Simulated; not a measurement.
# Ba2Si2Zn2, PBE: a self-consistent calculation at fixed positions

Program: an electronic-structure code (development build), plane waves with its own PAW datasets. The cell is strained, with displaced atoms. It was generated, and needn't be a real material.

## Input

Lengths are in Å, energies in eV and positions fractional. Keys for the starting density, mixing and convergence are left out.

```yaml
crystal:
  lattice:
    - [2.179117, 3.792959, 0.007479]
    - [-2.168635, 3.786907, -0.019341]
    - [0.059197, -0.015115, 9.650148]
  atoms:
    - { symbol: Ba, position: [0.000976, 0.995962, 0.994268] }
    - { symbol: Ba, position: [0.946356, 0.025958, 0.504877] }
    - { symbol: Si, position: [0.354019, 0.328813, 0.252003] }
    - { symbol: Si, position: [0.680795, 0.656963, 0.752105] }
    - { symbol: Zn, position: [0.323041, 0.360214, 0.744716] }
    - { symbol: Zn, position: [0.651733, 0.659367, 0.245714] }
kpoints:
  mp_grid: { grid: [5, 5, 2], shift: [0.5, 0.0, 0.5] }
magnetization:
  spin_polarized: false
scf:
  occupations: { method: fermi_dirac }
  lower_state_search: "off"
hamiltonian:
  pseudopotentials: { kind: paw }
  xc: pbe
basis:
  ecutwfc: 420
```

## Result

- Free energy: -19810.9734 eV per cell, -3301.8289 eV per atom (its zero depends on the PAW datasets)
- Energy extrapolated to zero smearing: -19810.9381 eV per cell
- Valence electrons: 52
- k-points at the start of the run: 25
- Spin: not polarised

Electrons near each atom are the smooth valence density's integral over a sphere (radii in Å: Ba 1.40, Si 1.40, Zn 1.40). The spheres may overlap, only waves up to 11 Å⁻¹ are summed, and the values aren't ionic charges.

| Atom | Electrons |
|---|---|
| Ba 1 | 7.40 |
| Ba 2 | 7.40 |
| Si 3 | 3.25 |
| Si 4 | 3.28 |
| Zn 5 | 11.37 |
| Zn 6 | 11.35 |

Long-wave Fourier components of the smooth valence density, as the integral over the cell of the density times exp(-iG·r), in electrons:

| h k l | d, Å | Re | Im |
|---|---|---|---|
| 0 0 1 | 9.650 | -0.07 | 0.58 |
| 0 0 2 | 4.825 | -13.2 | -1.04 |
| 1 1 0 | 3.790 | 0.57 | 0.93 |
| 1 0 0 | 3.776 | -2.09 | 1.06 |
| 0 1 0 | 3.767 | -3.38 | -0.07 |
| 1 1 -1 | 3.531 | 14.0 | -1.03 |
| 1 0 1 | 3.527 | 13.0 | 0.87 |
| 1 1 1 | 3.524 | -13.8 | -1.45 |
| 0 1 -1 | 3.523 | -11.8 | 2.06 |
| 1 0 -1 | 3.505 | -12.5 | -2.80 |
| 0 1 1 | 3.494 | 12.0 | 0.57 |
| 0 0 3 | 3.216 | 0.16 | 0.78 |
| 0 1 -2 | 2.987 | 17.8 | -1.64 |
| 1 0 2 | 2.987 | 16.2 | 2.14 |

This state isn't known to be the ground state.
